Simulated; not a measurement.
# Al2HgSe4Ge2Cd2P4, PBE: a self-consistent calculation at fixed positions

Program: an electronic-structure code (development build), plane waves with its own PAW datasets. The cell is a stack of two films. It was generated, and needn't be a real material.

## Input

Lengths are in Å, energies in eV and positions fractional. Keys for the starting density, mixing and convergence are left out.

```yaml
crystal:
  lattice:
    - [6.717727, -0.038914, -0.000201]
    - [2.459525, -5.097231, -0.034261]
    - [-0.000318, 0.070291, 10.532752]
  atoms:
    - { symbol: Al, position: [0.024634, 0.922768, 0.212495] }
    - { symbol: Hg, position: [0.665338, 0.650688, 0.337838] }
    - { symbol: Se, position: [0.112269, 0.182702, 0.061506] }
    - { symbol: Se, position: [0.719864, 0.840852, 0.143173] }
    - { symbol: Se, position: [0.302007, 0.531172, 0.276873] }
    - { symbol: Se, position: [0.982395, 0.191981, 0.406294] }
    - { symbol: Al, position: [0.412562, 0.257258, 0.104708] }
    - { symbol: Ge, position: [0.127578, 0.98535, 0.889994] }
    - { symbol: Ge, position: [0.525791, 0.285403, 0.750832] }
    - { symbol: Cd, position: [0.895619, 0.623953, 0.647135] }
    - { symbol: Cd, position: [0.282704, 0.917309, 0.50888] }
    - { symbol: P, position: [0.825875, 0.919483, 0.803969] }
    - { symbol: P, position: [0.394381, 0.618103, 0.940178] }
    - { symbol: P, position: [0.579025, 0.481447, 0.560215] }
    - { symbol: P, position: [0.213707, 0.219981, 0.720343] }
kpoints:
  mp_grid: { grid: [3, 4, 2], shift: [0.0, 0.5, 0.0] }
magnetization:
  spin_polarized: false
scf:
  occupations: { method: fermi_dirac }
  lower_state_search: "off"
hamiltonian:
  pseudopotentials: { kind: paw }
  xc: pbe
basis:
  ecutwfc: 420
```

## Result

- Free energy: -64884.4235 eV per cell, -4325.6282 eV per atom (its zero depends on the PAW datasets)
- Energy extrapolated to zero smearing: -64884.3574 eV per cell
- Valence electrons: 178
- k-points at the start of the run: 12
- Spin: not polarised

Electrons near each atom are the smooth valence density's integral over a sphere (radii in Å: Al 1.40, Hg 1.40, Se 1.40, Ge 1.40, Cd 1.40, P 1.39). The spheres may overlap, only waves up to 11 Å⁻¹ are summed, and the values aren't ionic charges.

| Atom | Electrons |
|---|---|
| Al 1 | 2.33 |
| Hg 2 | 18.66 |
| Se 3 | 15.50 |
| Se 4 | 15.19 |
| Se 5 | 15.24 |
| Se 6 | 15.32 |
| Al 7 | 2.34 |
| Ge 8 | 13.55 |
| Ge 9 | 13.09 |
| Cd 10 | 18.90 |
| Cd 11 | 19.03 |
| P 12 | 4.72 |
| P 13 | 4.57 |
| P 14 | 4.44 |
| P 15 | 4.58 |

Long-wave Fourier components of the smooth valence density, as its integral over the cell times exp(-iG·r), in electrons:

| h k l | d, Å | Re | Im |
|---|---|---|---|
| 0 0 1 | 10.532 | -18.6 | -11.3 |
| 1 0 0 | 6.033 | 12.2 | -7.88 |
| 0 0 2 | 5.266 | -8.01 | 1.42 |
| 1 0 1 | 5.248 | 6.92 | 0.21 |
| 1 0 -1 | 5.222 | 0.17 | -10.9 |
| 1 1 0 | 5.164 | -4.00 | -32.2 |
| 0 1 0 | 5.083 | 5.50 | 11.8 |
| 1 1 -1 | 4.653 | 13.4 | 16.8 |
| 1 1 1 | 4.621 | -17.3 | 21.1 |
| 0 1 -1 | 4.602 | 3.48 | -19.6 |
| 0 1 1 | 4.554 | 28.4 | -5.97 |
| 1 0 2 | 3.979 | 30.5 | -27.2 |
| 1 0 -2 | 3.956 | 7.35 | -19.3 |
| 1 1 -2 | 3.703 | -9.33 | -84.1 |

This state isn't known to be the ground state.
